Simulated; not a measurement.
# Er2V4O16K6, r2SCAN: a self-consistent calculation at fixed positions

Program: an electronic-structure code (development build), plane waves with its own PAW datasets. The cell is disordered. It was generated, and needn't be a real material.

## Input

Lengths are in Å, energies in eV and positions fractional. Keys for the starting density, mixing and convergence are left out.

```yaml
crystal:
  lattice:
    - [7.621102, 0.032822, -0.885119]
    - [-0.96915, 9.039704, 0.758545]
    - [-0.757216, -1.37549, 7.028262]
  atoms:
    - { symbol: Er, position: [0.159552, 0.701576, 0.010365], spin: 3.0 }
    - { symbol: Er, position: [0.628757, 0.259983, 0.995711], spin: 3.0 }
    - { symbol: V, position: [0.747513, 0.684084, 0.946081], spin: 2.0 }
    - { symbol: V, position: [0.719886, 0.432968, 0.672759], spin: 2.0 }
    - { symbol: V, position: [0.639643, 0.715911, 0.401599], spin: 2.0 }
    - { symbol: V, position: [0.311301, 0.429367, 0.857103], spin: 2.0 }
    - { symbol: O, position: [0.546842, 0.842083, 0.831662] }
    - { symbol: O, position: [0.692008, 0.068104, 0.382375] }
    - { symbol: O, position: [0.914383, 0.305535, 0.867395] }
    - { symbol: O, position: [0.599399, 0.547567, 0.129062] }
    - { symbol: O, position: [0.851323, 0.23689, 0.563377] }
    - { symbol: O, position: [0.437429, 0.674597, 0.879468] }
    - { symbol: O, position: [0.885407, 0.468786, 0.030882] }
    - { symbol: O, position: [0.324761, 0.882097, 0.778118] }
    - { symbol: O, position: [0.113514, 0.204744, 0.299629] }
    - { symbol: O, position: [0.944687, 0.636527, 0.219288] }
    - { symbol: O, position: [0.404832, 0.844857, 0.281927] }
    - { symbol: O, position: [0.93885, 0.185441, 0.047837] }
    - { symbol: O, position: [0.872775, 0.219731, 0.27908] }
    - { symbol: O, position: [0.885303, 0.697318, 0.692796] }
    - { symbol: O, position: [0.022171, 0.36257, 0.214619] }
    - { symbol: O, position: [0.49929, 0.140342, 0.30074] }
    - { symbol: K, position: [0.940759, 0.931571, 0.282768] }
    - { symbol: K, position: [0.394835, 0.401399, 0.311329] }
    - { symbol: K, position: [0.228065, 0.073328, 0.013651] }
    - { symbol: K, position: [0.804986, 0.990514, 0.718736] }
    - { symbol: K, position: [0.177645, 0.643363, 0.544961] }
    - { symbol: K, position: [0.339082, 0.108876, 0.579565] }
kpoints:
  mp_grid: { grid: [3, 2, 3], shift: [0.5, 0.5, 0.0] }
magnetization:
  spin_polarized: true
scf:
  occupations: { method: fermi_dirac, width: 0.0438 }
hamiltonian:
  pseudopotentials: { kind: paw }
  xc: r2scan
basis:
  ecutwfc: 500
```

## Result

- Free energy: -54181.4121 eV per cell, -1935.0504 eV per atom (its zero depends on the PAW datasets)
- Energy extrapolated to zero smearing: -54181.3788 eV per cell
- Valence electrons: 246
- k-points at the start of the run: 9
- Spin: collinear

Electrons near each atom are the smooth valence density's integral over a sphere (radii in Å: Er 1.40, V 1.40, O 0.95, K 1.40). The spheres may overlap, only waves up to 11 Å⁻¹ are summed, and the values aren't ionic charges. The spin moments are the program's own, from other spheres that don't overlap.

| Atom | Electrons | Spin moment, μB |
|---|---|---|
| Er 1 | 19.66 | 2.92 |
| Er 2 | 19.69 | 2.81 |
| V 3 | 11.79 | 2.19 |
| V 4 | 11.67 | 2.47 |
| V 5 | 11.52 | 2.38 |
| V 6 | 11.72 | 2.57 |
| O 7 | 5.41 | 0.35 |
| O 8 | 5.36 | -0.41 |
| O 9 | 5.43 | 0.03 |
| O 10 | 5.51 | -0.19 |
| O 11 | 5.34 | -0.83 |
| O 12 | 5.49 | 0.02 |
| O 13 | 5.42 | -0.10 |
| O 14 | 5.47 | 0.41 |
| O 15 | 5.47 | 0.47 |
| O 16 | 5.49 | -0.23 |
| O 17 | 5.44 | -0.25 |
| O 18 | 5.45 | -0.30 |
| O 19 | 5.36 | -0.14 |
| O 20 | 5.51 | -0.02 |
| O 21 | 5.33 | -0.70 |
| O 22 | 5.44 | 0.01 |
| K 23 | 7.90 | 0.02 |
| K 24 | 7.94 | 0.04 |
| K 25 | 7.93 | 0.02 |
| K 26 | 7.91 | 0.01 |
| K 27 | 7.89 | 0.01 |
| K 28 | 7.90 | 0.01 |

Long-wave Fourier components of the smooth valence density, as its integral over the cell times exp(-iG·r), in electrons:

| h k l | d, Å | Re | Im |
|---|---|---|---|
| 0 1 0 | 8.996 | -19.6 | -1.15 |
| 1 0 0 | 7.419 | -2.57 | 21.5 |
| 0 0 1 | 6.974 | 42.1 | -3.94 |
| 1 -1 0 | 6.148 | -18.4 | -6.48 |
| 0 1 -1 | 5.878 | -10.0 | 10.2 |
| 1 0 -1 | 5.793 | 7.37 | 4.08 |
| 1 1 0 | 5.376 | 14.7 | -4.24 |
| 0 1 1 | 5.206 | -30.9 | -6.90 |
| 1 -1 -1 | 4.876 | -20.8 | -7.23 |
| 1 1 -1 | 4.865 | 16.5 | -0.66 |
| 1 0 1 | 4.580 | 2.01 | -14.9 |
| 0 2 0 | 4.498 | -41.1 | -19.0 |
| 1 -1 1 | 4.386 | -9.93 | -20.1 |
| 1 -2 0 | 4.101 | -3.99 | 0.91 |

This state isn't known to be the ground state. An open f shell has many self-consistent states, and a run often ends in a higher one.
